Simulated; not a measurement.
# Cu4Pb2O4, r2SCAN with spin-orbit coupling: a self-consistent calculation at fixed positions

Program: an electronic-structure code (development build), plane waves with its own PAW datasets. The cell is strained, with displaced atoms. It was generated, and needn't be a real material.

## Input

Lengths are in Å, energies in eV and positions fractional. Keys for the starting density, mixing and convergence are left out.

```yaml
crystal:
  lattice:
    - [4.184254, 3.97247, 0.008232]
    - [4.213528, -4.001509, -0.051034]
    - [4.182763, -0.046028, -4.364707]
  atoms:
    - { symbol: Cu, position: [0.023748, 0.005235, 0.981647] }
    - { symbol: Cu, position: [0.013146, 0.001911, 0.487823] }
    - { symbol: Pb, position: [0.374387, 0.634622, 0.752516] }
    - { symbol: Pb, position: [0.647459, 0.370104, 0.233208] }
    - { symbol: O, position: [0.361295, 0.990706, 0.783063] }
    - { symbol: O, position: [0.011797, 0.656883, 0.698093] }
    - { symbol: O, position: [0.671989, 0.029335, 0.190941] }
    - { symbol: O, position: [0.984513, 0.353285, 0.294576] }
    - { symbol: Cu, position: [0.510374, 0.006907, 0.997132] }
    - { symbol: Cu, position: [0.992784, 0.484933, 0.51671] }
kpoints:
  mp_grid: { grid: [4, 4, 4], shift: [0.0, 0.0, 0.5] }
magnetization:
  noncollinear: true
  spin_orbit: true
scf:
  occupations: { method: fermi_dirac }
hamiltonian:
  pseudopotentials: { kind: paw_fr }
  xc: r2scan
basis:
  ecutwfc: 500
```

## Result

- Free energy: -52563.7993 eV per cell, -5256.3799 eV per atom (its zero depends on the PAW datasets)
- Energy extrapolated to zero smearing: -52563.7991 eV per cell
- Valence electrons: 128
- k-points at the start of the run: 32
- Spin: spinor wavefunctions, with every site's spin moment under 0.01 μB

Electrons near each atom are the smooth valence density's integral over a sphere (radii in Å: Cu 1.40, Pb 1.40, O 0.95). The spheres may overlap, only waves up to 11 Å⁻¹ are summed, and the values aren't ionic charges.

| Atom | Electrons |
|---|---|
| Cu 1 | 19.33 |
| Cu 2 | 19.38 |
| Pb 3 | 12.00 |
| Pb 4 | 12.09 |
| O 5 | 5.80 |
| O 6 | 5.80 |
| O 7 | 5.77 |
| O 8 | 5.78 |
| Cu 9 | 18.77 |
| Cu 10 | 18.88 |

Long-wave Fourier components of the smooth valence density, as the integral over the cell of the density times exp(-iG·r), in electrons:

| h k l | d, Å | Re | Im |
|---|---|---|---|
| 0 1 1 | 4.851 | 12.7 | -0.69 |
| 1 0 0 | 4.823 | 24.5 | -0.33 |
| 0 1 0 | 4.800 | 24.0 | -3.37 |
| 1 0 1 | 4.780 | -14.2 | 0.76 |
| 0 0 1 | 4.343 | 1.08 | 2.88 |
| 1 1 1 | 4.199 | 1.19 | 0.55 |
| 1 -1 0 | 3.987 | -15.5 | -1.78 |
| 1 1 2 | 3.021 | 0.82 | 3.73 |
| 1 1 0 | 3.017 | 6.35 | -4.94 |
| 1 -1 -1 | 2.959 | 1.52 | -0.35 |
| 1 -1 1 | 2.916 | -1.96 | -1.42 |
| 0 2 1 | 2.901 | 23.5 | -2.43 |
| 2 0 1 | 2.881 | -24.3 | -0.40 |
| 0 1 2 | 2.603 | 34.6 | 5.99 |

This state isn't known to be the ground state.
